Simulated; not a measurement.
# NiF3, PBE: a self-consistent calculation at fixed positions

Program: an electronic-structure code (development build), plane waves with its own PAW datasets. The cell is a known structure type with other elements put in, at an estimated volume. It was generated, and needn't be a real material.

## Input

Lengths are in Å, energies in eV and positions fractional. Keys for the starting density, mixing and convergence are left out.

```yaml
crystal:
  lattice:
    - [3.78691412, 0.0, 0.0]
    - [0.0, 3.78691412, 0.0]
    - [0.0, 0.0, 3.78691412]
  atoms:
    - { symbol: Ni, position: [0.0, 0.0, 0.0], spin: 3.0 }
    - { symbol: F, position: [0.5, 0.0, 0.0] }
    - { symbol: F, position: [0.0, 0.5, 0.0] }
    - { symbol: F, position: [0.0, 0.0, 0.5] }
kpoints:
  mp_grid: { grid: [5, 5, 5], shift: [0.0, 0.0, 0.0] }
magnetization:
  spin_polarized: true
scf:
  occupations: { method: fermi_dirac }
hamiltonian:
  pseudopotentials: { kind: paw }
  xc: pbe
basis:
  ecutwfc: 420
```

## Result

- Free energy: -8262.5114 eV per cell, -2065.6278 eV per atom (its zero depends on the PAW datasets)
- Energy extrapolated to zero smearing: -8262.4705 eV per cell
- Valence electrons: 39
- k-points at the start of the run: 10
- Spin: collinear, with every site's spin moment under 0.01 μB

Electrons near each atom are the smooth valence density's integral over a sphere (radii in Å: Ni 1.38, F 0.96). The spheres may overlap, only waves up to 11 Å⁻¹ are summed, and the values aren't ionic charges.

| Atom | Electrons |
|---|---|
| Ni 1 | 18.26 |
| F 2 | 6.67 |
| F 3 | 6.67 |
| F 4 | 6.67 |

Long-wave Fourier components of the smooth valence density, as the integral over the cell of the density times exp(-iG·r), in electrons:

| h k l | d, Å | Re | Im |
|---|---|---|---|
| 0 0 1 | 3.787 | 20.5 | 0.00 |
| 0 1 0 | 3.787 | 20.5 | 0.00 |
| 1 0 0 | 3.787 | 20.5 | 0.00 |
| 0 1 1 | 2.678 | 7.46 | 0.00 |
| 0 1 -1 | 2.678 | 7.46 | 0.00 |
| 1 0 1 | 2.678 | 7.46 | 0.00 |
| 1 0 -1 | 2.678 | 7.46 | 0.00 |
| 1 1 0 | 2.678 | 7.46 | 0.00 |
| 1 -1 0 | 2.678 | 7.46 | 0.00 |
| 1 1 1 | 2.186 | -1.82 | 0.00 |
| 1 1 -1 | 2.186 | -1.82 | 0.00 |
| 1 -1 1 | 2.186 | -1.82 | 0.00 |
| 1 -1 -1 | 2.186 | -1.82 | 0.00 |
| 0 0 2 | 1.893 | 21.1 | 0.00 |

This state isn't known to be the ground state.
